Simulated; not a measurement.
# K2CoO5W, LDA: a self-consistent calculation at fixed positions

Program: an electronic-structure code (development build), plane waves with its own PAW datasets. The cell is a crystal's, with a point defect. It was generated, and needn't be a real material.

## Input

Lengths are in Å, energies in eV and positions fractional. Keys for the starting density, mixing and convergence are left out.

```yaml
crystal:
  lattice:
    - [-0.017313, 4.132932, 4.172837]
    - [4.068228, 0.006006, 4.149517]
    - [4.066788, 4.108173, 0.007446]
  atoms:
    - { symbol: K, position: [0.220425, 0.194379, 0.310511] }
    - { symbol: K, position: [0.655964, 0.786622, 0.766462] }
    - { symbol: Co, position: [0.010234, 0.988913, 0.002751] }
    - { symbol: O, position: [0.737218, 0.237797, 0.256162] }
    - { symbol: O, position: [0.283991, 0.74285, 0.266934] }
    - { symbol: O, position: [0.233735, 0.704422, 0.767671] }
    - { symbol: O, position: [0.729078, 0.260211, 0.781911] }
    - { symbol: O, position: [0.791429, 0.75299, 0.229136] }
    - { symbol: W, position: [0.480351, 0.470223, 0.532933] }
kpoints:
  mp_grid: { grid: [4, 4, 4], shift: [0.5, 0.5, 0.5] }
magnetization:
  spin_polarized: true
  magnetic_field: -71.08
scf:
  occupations: { method: fermi_dirac }
hamiltonian:
  pseudopotentials: { kind: paw }
  xc: lda
total_charge: -1
basis:
  ecutwfc: 420
```

## Result

- Free energy: -20952.0526 eV per cell, -2328.0058 eV per atom (its zero depends on the PAW datasets)
- Energy extrapolated to zero smearing: -20951.9540 eV per cell
- Valence electrons: 80
- k-points at the start of the run: 32
- Spin: collinear
- Total spin moment of the cell: about -2.2 μB

Electrons near each atom are the smooth valence density's integral over a sphere (radii in Å: K 1.40, Co 1.39, O 0.95, W 1.40). The spheres may overlap, only waves up to 11 Å⁻¹ are summed, and the values aren't ionic charges. The spin moments are the program's own, from other spheres that don't overlap.

| Atom | Electrons | Spin moment, μB |
|---|---|---|
| K 1 | 7.91 | 0.00 |
| K 2 | 7.93 | 0.01 |
| Co 3 | 16.62 | -1.99 |
| O 4 | 5.57 | -0.06 |
| O 5 | 5.64 | -0.04 |
| O 6 | 5.64 | -0.04 |
| O 7 | 5.57 | -0.08 |
| O 8 | 5.50 | -0.14 |
| W 9 | 12.65 | 0.09 |

Long-wave Fourier components of the smooth valence density, as its integral over the cell times exp(-iG·r), in electrons:

| h k l | d, Å | Re | Im |
|---|---|---|---|
| 1 0 0 | 4.779 | 1.53 | 2.17 |
| 1 1 1 | 4.752 | 4.34 | 4.29 |
| 0 1 0 | 4.743 | 6.83 | 4.57 |
| 0 0 1 | 4.741 | 4.39 | -3.24 |
| 1 1 0 | 4.157 | 27.0 | 1.18 |
| 1 0 1 | 4.117 | 17.1 | -2.19 |
| 0 1 1 | 4.076 | 16.2 | 0.63 |
| 2 1 1 | 2.936 | 23.0 | 12.3 |
| 1 0 -1 | 2.916 | 22.4 | 8.65 |
| 0 1 -1 | 2.915 | 22.4 | 7.95 |
| 1 2 1 | 2.905 | 24.1 | 0.83 |
| 1 -1 0 | 2.903 | 14.3 | 0.74 |
| 1 1 2 | 2.890 | 16.2 | 0.50 |
| 2 1 0 | 2.509 | 3.38 | -5.21 |

This state isn't known to be the ground state.
